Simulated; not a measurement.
# BiRb2NaF6, PBE: a self-consistent calculation at fixed positions

Program: an electronic-structure code (development build), plane waves with its own PAW datasets. The cell is strained, with displaced atoms. It was generated, and needn't be a real material.

## Input

Lengths are in Å, energies in eV and positions fractional. Keys for the starting density, mixing and convergence are left out.

```yaml
crystal:
  lattice:
    - [0.074103, 4.608915, 4.487207]
    - [4.631759, 0.133343, 4.427968]
    - [4.641347, 4.559263, 0.123756]
  atoms:
    - { symbol: Bi, position: [0.022175, 0.918218, 0.037126] }
    - { symbol: Rb, position: [0.193791, 0.262146, 0.302543] }
    - { symbol: Rb, position: [0.770838, 0.683366, 0.753516] }
    - { symbol: Na, position: [0.471591, 0.522362, 0.501617] }
    - { symbol: F, position: [0.698785, 0.274651, 0.262553] }
    - { symbol: F, position: [0.253308, 0.771982, 0.218909] }
    - { symbol: F, position: [0.196933, 0.768811, 0.809956] }
    - { symbol: F, position: [0.79677, 0.229395, 0.78041] }
    - { symbol: F, position: [0.247545, 0.221507, 0.743711] }
    - { symbol: F, position: [0.758247, 0.732947, 0.247373] }
kpoints:
  mp_grid: { grid: [4, 4, 4], shift: [0.0, 0.0, 0.5] }
magnetization:
  spin_polarized: false
scf:
  occupations: { method: fermi_dirac }
  lower_state_search: "off"
hamiltonian:
  pseudopotentials: { kind: paw }
  xc: pbe
basis:
  ecutwfc: 420
```

## Result

- Free energy: -25273.1764 eV per cell, -2527.3176 eV per atom (its zero depends on the PAW datasets)
- Energy extrapolated to zero smearing: -25273.1764 eV per cell
- Valence electrons: 84
- k-points at the start of the run: 32
- Spin: not polarised

Electrons near each atom are the smooth valence density's integral over a sphere (radii in Å: Bi 1.40, Rb 1.40, Na 1.40, F 0.96). The spheres may overlap, only waves up to 11 Å⁻¹ are summed, and the values aren't ionic charges.

| Atom | Electrons |
|---|---|
| Bi 1 | 13.74 |
| Rb 2 | 7.46 |
| Rb 3 | 7.45 |
| Na 4 | 8.39 |
| F 5 | 6.67 |
| F 6 | 6.80 |
| F 7 | 6.92 |
| F 8 | 6.71 |
| F 9 | 6.69 |
| F 10 | 6.77 |

Long-wave Fourier components of the smooth valence density, as its integral over the cell times exp(-iG·r), in electrons:

| h k l | d, Å | Re | Im |
|---|---|---|---|
| 1 1 1 | 5.327 | 11.0 | 1.02 |
| 1 0 0 | 5.213 | 9.07 | -2.60 |
| 0 0 1 | 5.131 | 5.56 | -2.78 |
| 0 1 0 | 5.119 | 1.04 | 5.80 |
| 0 1 1 | 4.599 | 20.3 | 8.59 |
| 1 0 1 | 4.514 | 18.9 | 1.47 |
| 1 1 0 | 4.393 | 18.3 | -0.40 |
| 1 1 2 | 3.251 | 14.1 | 5.31 |
| 2 1 1 | 3.214 | 13.3 | 8.52 |
| 1 2 1 | 3.199 | 10.6 | 3.31 |
| 1 -1 0 | 3.193 | 11.3 | -8.64 |
| 1 0 -1 | 3.155 | 13.0 | -2.76 |
| 0 1 -1 | 3.086 | 9.95 | 7.32 |
| 1 2 2 | 2.792 | -2.27 | 4.35 |

This state isn't known to be the ground state.
